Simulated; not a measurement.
# SrMnF3, a composed functional: a self-consistent calculation at fixed positions

Program: an electronic-structure code (development build), plane waves with its own PAW datasets. The cell is a known structure type with other elements put in, then strained and with its atoms displaced. It was generated, and needn't be a real material.

## Input

Lengths are in Å, energies in eV and positions fractional. Keys for the starting density, mixing and convergence are left out.

```yaml
crystal:
  lattice:
    - [4.114534, 0.006246, 0.00927]
    - [0.006246, 4.139725, -0.007267]
    - [0.00927, -0.007267, 4.138357]
  atoms:
    - { symbol: Sr, position: [0.978392, 0.98753, 0.036126] }
    - { symbol: Mn, position: [0.540623, 0.53421, 0.530291] }
    - { symbol: F, position: [0.983815, 0.533091, 0.510188] }
    - { symbol: F, position: [0.478625, 0.007912, 0.478319] }
    - { symbol: F, position: [0.525855, 0.459656, 0.969289] }
kpoints:
  mp_grid: { grid: [5, 4, 4], shift: [0.0, 0.5, 0.0] }
magnetization:
  spin_polarized: false
scf:
  occupations: { method: fermi_dirac }
  lower_state_search: "off"
hamiltonian:
  pseudopotentials: { kind: paw }
  xc: { exchange: rpbe, correlation: lyp }
basis:
  ecutwfc: 420
```

## Result

- Free energy: -9890.1187 eV per cell, -1978.0237 eV per atom (its zero depends on the PAW datasets)
- Energy extrapolated to zero smearing: -9890.0726 eV per cell
- Valence electrons: 46
- k-points at the start of the run: 40
- Spin: not polarised

Electrons near each atom are the smooth valence density's integral over a sphere (radii in Å: Sr 1.40, Mn 1.40, F 0.96). The spheres may overlap, only waves up to 11 Å⁻¹ are summed, and the values aren't ionic charges.

| Atom | Electrons |
|---|---|
| Sr 1 | 7.96 |
| Mn 2 | 15.22 |
| F 3 | 6.78 |
| F 4 | 6.73 |
| F 5 | 6.76 |

Long-wave Fourier components of the smooth valence density, as its integral over the cell times exp(-iG·r), in electrons:

| h k l | d, Å | Re | Im |
|---|---|---|---|
| 0 1 0 | 4.140 | -11.6 | 2.54 |
| 0 0 1 | 4.138 | -12.2 | 1.63 |
| 1 0 0 | 4.114 | -11.8 | 4.73 |
| 0 1 -1 | 2.932 | 9.36 | 0.97 |
| 1 0 1 | 2.924 | 8.17 | -3.80 |
| 1 1 0 | 2.923 | 8.18 | -3.14 |
| 0 1 1 | 2.922 | 8.80 | -9.03 |
| 1 -1 0 | 2.914 | 9.28 | -4.99 |
| 1 0 -1 | 2.911 | 9.50 | 1.91 |
| 1 -1 1 | 2.389 | 8.21 | 3.13 |
| 1 1 1 | 2.388 | 10.2 | 7.06 |
| 1 1 -1 | 2.386 | 8.52 | 3.05 |
| 1 -1 -1 | 2.376 | 7.32 | -1.18 |
| 0 2 0 | 2.070 | 21.1 | -2.97 |

This state isn't known to be the ground state.
